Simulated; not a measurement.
# Cs2H6Ge6, r2SCAN: a self-consistent calculation at fixed positions

Program: an electronic-structure code (development build), plane waves with its own PAW datasets. The cell is a known structure type with other elements put in, at an estimated volume. It was generated, and needn't be a real material.

## Input

Lengths are in Å, energies in eV and positions fractional. Keys for the starting density, mixing and convergence are left out.

```yaml
crystal:
  lattice:
    - [0.0, 5.317874, 5.317874]
    - [5.317874, 0.0, 5.317874]
    - [5.317874, 5.317874, 0.0]
  atoms:
    - { symbol: Cs, position: [0.25, 0.25, 0.25] }
    - { symbol: Cs, position: [0.75, 0.75, 0.75] }
    - { symbol: H, position: [0.7565, 0.2435, 0.2435] }
    - { symbol: H, position: [0.2435, 0.7565, 0.2435] }
    - { symbol: H, position: [0.2435, 0.7565, 0.7565] }
    - { symbol: H, position: [0.7565, 0.2435, 0.7565] }
    - { symbol: H, position: [0.2435, 0.2435, 0.7565] }
    - { symbol: H, position: [0.7565, 0.7565, 0.2435] }
    - { symbol: Ge, position: [0.8726, 0.1274, 0.1274] }
    - { symbol: Ge, position: [0.1274, 0.8726, 0.1274] }
    - { symbol: Ge, position: [0.1274, 0.8726, 0.8726] }
    - { symbol: Ge, position: [0.8726, 0.1274, 0.8726] }
    - { symbol: Ge, position: [0.1274, 0.1274, 0.8726] }
    - { symbol: Ge, position: [0.8726, 0.8726, 0.1274] }
kpoints:
  mp_grid: { grid: [3, 3, 3], shift: [0.0, 0.0, 0.0] }
magnetization:
  spin_polarized: false
scf:
  occupations: { method: fermi_dirac }
  lower_state_search: "off"
hamiltonian:
  pseudopotentials: { kind: paw }
  xc: r2scan
basis:
  ecutwfc: 500
```

## Result

- Free energy: -37234.1200 eV per cell, -2659.5800 eV per atom (its zero depends on the PAW datasets)
- Energy extrapolated to zero smearing: -37234.0203 eV per cell
- Valence electrons: 108
- k-points at the start of the run: 4
- Spin: not polarised

Electrons near each atom are the smooth valence density's integral over a sphere (radii in Å: Cs 1.40, H 0.66, Ge 1.40). The spheres may overlap, only waves up to 11 Å⁻¹ are summed, and the values aren't ionic charges.

| Atom | Electrons |
|---|---|
| Cs 1 | 6.64 |
| Cs 2 | 6.64 |
| H 3 | 0.90 |
| H 4 | 0.90 |
| H 5 | 0.90 |
| H 6 | 0.90 |
| H 7 | 0.90 |
| H 8 | 0.90 |
| Ge 9 | 16.06 |
| Ge 10 | 16.06 |
| Ge 11 | 16.06 |
| Ge 12 | 16.06 |
| Ge 13 | 16.06 |
| Ge 14 | 16.06 |

Long-wave Fourier components of the smooth valence density, as its integral over the cell times exp(-iG·r), in electrons:

| h k l | d, Å | Re | Im |
|---|---|---|---|
| 0 0 1 | 6.141 | 52.9 | 0.00 |
| 0 1 0 | 6.141 | 52.9 | 0.00 |
| 1 0 0 | 6.141 | 52.9 | 0.00 |
| 1 1 1 | 6.141 | 52.9 | 0.00 |
| 0 1 1 | 5.318 | 37.7 | 0.00 |
| 1 0 1 | 5.318 | 37.7 | 0.00 |
| 1 1 0 | 5.318 | 37.7 | 0.00 |
| 0 1 -1 | 3.760 | 27.4 | 0.00 |
| 1 0 -1 | 3.760 | 27.4 | 0.00 |
| 1 1 2 | 3.760 | 27.4 | 0.00 |
| 1 2 1 | 3.760 | 27.4 | 0.00 |
| 1 -1 0 | 3.760 | 27.4 | 0.00 |
| 2 1 1 | 3.760 | 27.4 | 0.00 |
| 0 1 2 | 3.207 | 13.1 | 0.00 |

This state isn't known to be the ground state.
